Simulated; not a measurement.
# TlNa2F6Mn, a composed functional +U: a self-consistent calculation at fixed positions

Program: an electronic-structure code (development build), plane waves with its own PAW datasets. The cell is a known structure type with other elements put in, at an estimated volume. It was generated, and needn't be a real material.

## Input

Lengths are in Å, energies in eV and positions fractional. Keys for the starting density, mixing and convergence are left out.

```yaml
crystal:
  lattice:
    - [0.0, 4.21767714, 4.21767714]
    - [4.21767714, 0.0, 4.21767714]
    - [4.21767714, 4.21767714, 0.0]
  atoms:
    - { symbol: Tl, position: [0.5, 0.5, 0.5], spin: 0.0 }
    - { symbol: Na, position: [0.25, 0.25, 0.25], spin: 0.0 }
    - { symbol: Na, position: [0.75, 0.75, 0.75], spin: 0.0 }
    - { symbol: F, position: [0.782, 0.218, 0.218], spin: 0.0 }
    - { symbol: F, position: [0.218, 0.782, 0.218], spin: 0.0 }
    - { symbol: F, position: [0.218, 0.782, 0.782], spin: 0.0 }
    - { symbol: F, position: [0.782, 0.218, 0.782], spin: 0.0 }
    - { symbol: F, position: [0.218, 0.218, 0.782], spin: 0.0 }
    - { symbol: F, position: [0.782, 0.782, 0.218], spin: 0.0 }
    - { symbol: Mn, position: [0.0, 0.0, 0.0], spin: 4.5 }
kpoints:
  mp_grid: { grid: [4, 4, 4], shift: [0.0, 0.0, 0.0] }
magnetization:
  spin_polarized: true
scf:
  occupations: { method: fermi_dirac }
hamiltonian:
  pseudopotentials: { kind: paw }
  xc:
    exchange: { pbe: { weight: 1.0, kappa: 0.987, mu: 0.1438 } }
    correlation: { lyp: 1.0 }
  hubbard:
    projectors: all-electron-ortho-atomic
    sites: [{ species: Mn, l: d, u_eff: 6.07 }]
basis:
  ecutwfc: 420
```

## Result

- Free energy: -22949.6359 eV per cell, -2294.9636 eV per atom (its zero depends on the PAW datasets)
- Energy extrapolated to zero smearing: -22949.6253 eV per cell
- Valence electrons: 88
- k-points at the start of the run: 36 (the crystal's symmetry wasn't imposed)
- Spin: collinear
- Total spin moment of the cell: about 4.0 μB

Electrons near each atom are the smooth valence density's integral over a sphere (radii in Å: Tl 1.40, Na 1.40, F 0.96, Mn 1.40). The spheres may overlap, only waves up to 11 Å⁻¹ are summed, and the values aren't ionic charges. The spin moments are the program's own, from other spheres that don't overlap.

| Atom | Electrons | Spin moment, μB |
|---|---|---|
| Tl 1 | 11.31 | -0.03 |
| Na 2 | 8.07 | 0.00 |
| Na 3 | 8.07 | 0.00 |
| F 4 | 6.74 | -0.03 |
| F 5 | 6.76 | 0.02 |
| F 6 | 6.74 | -0.03 |
| F 7 | 6.76 | 0.02 |
| F 8 | 6.76 | 0.02 |
| F 9 | 6.76 | 0.02 |
| Mn 10 | 16.22 | 3.38 |

Eigenvalues of the Hubbard occupation matrices (spin up; spin down):

- Mn 10 3d: 0.50 0.96 1.00 1.00 1.00; 0.06 0.06 0.06 0.16 0.18

Long-wave Fourier components of the smooth valence density, as its integral over the cell times exp(-iG·r), in electrons:

| h k l | d, Å | Re | Im |
|---|---|---|---|
| 0 0 1 | 4.870 | 10.3 | 0.00 |
| 0 1 0 | 4.870 | 10.3 | 0.00 |
| 1 0 0 | 4.870 | 10.3 | 0.00 |
| 1 1 1 | 4.870 | 10.3 | 0.00 |
| 0 1 1 | 4.218 | 20.0 | 0.00 |
| 1 0 1 | 4.218 | 19.9 | 0.00 |
| 1 1 0 | 4.218 | 19.9 | 0.00 |
| 0 1 -1 | 2.982 | 20.9 | 0.00 |
| 1 0 -1 | 2.982 | 21.0 | 0.00 |
| 1 1 2 | 2.982 | 21.0 | 0.00 |
| 1 -1 0 | 2.982 | 21.0 | 0.00 |
| 1 2 1 | 2.982 | 21.0 | 0.00 |
| 2 1 1 | 2.982 | 20.9 | 0.00 |
| 0 1 2 | 2.543 | 1.82 | 0.00 |

This state isn't known to be the ground state.
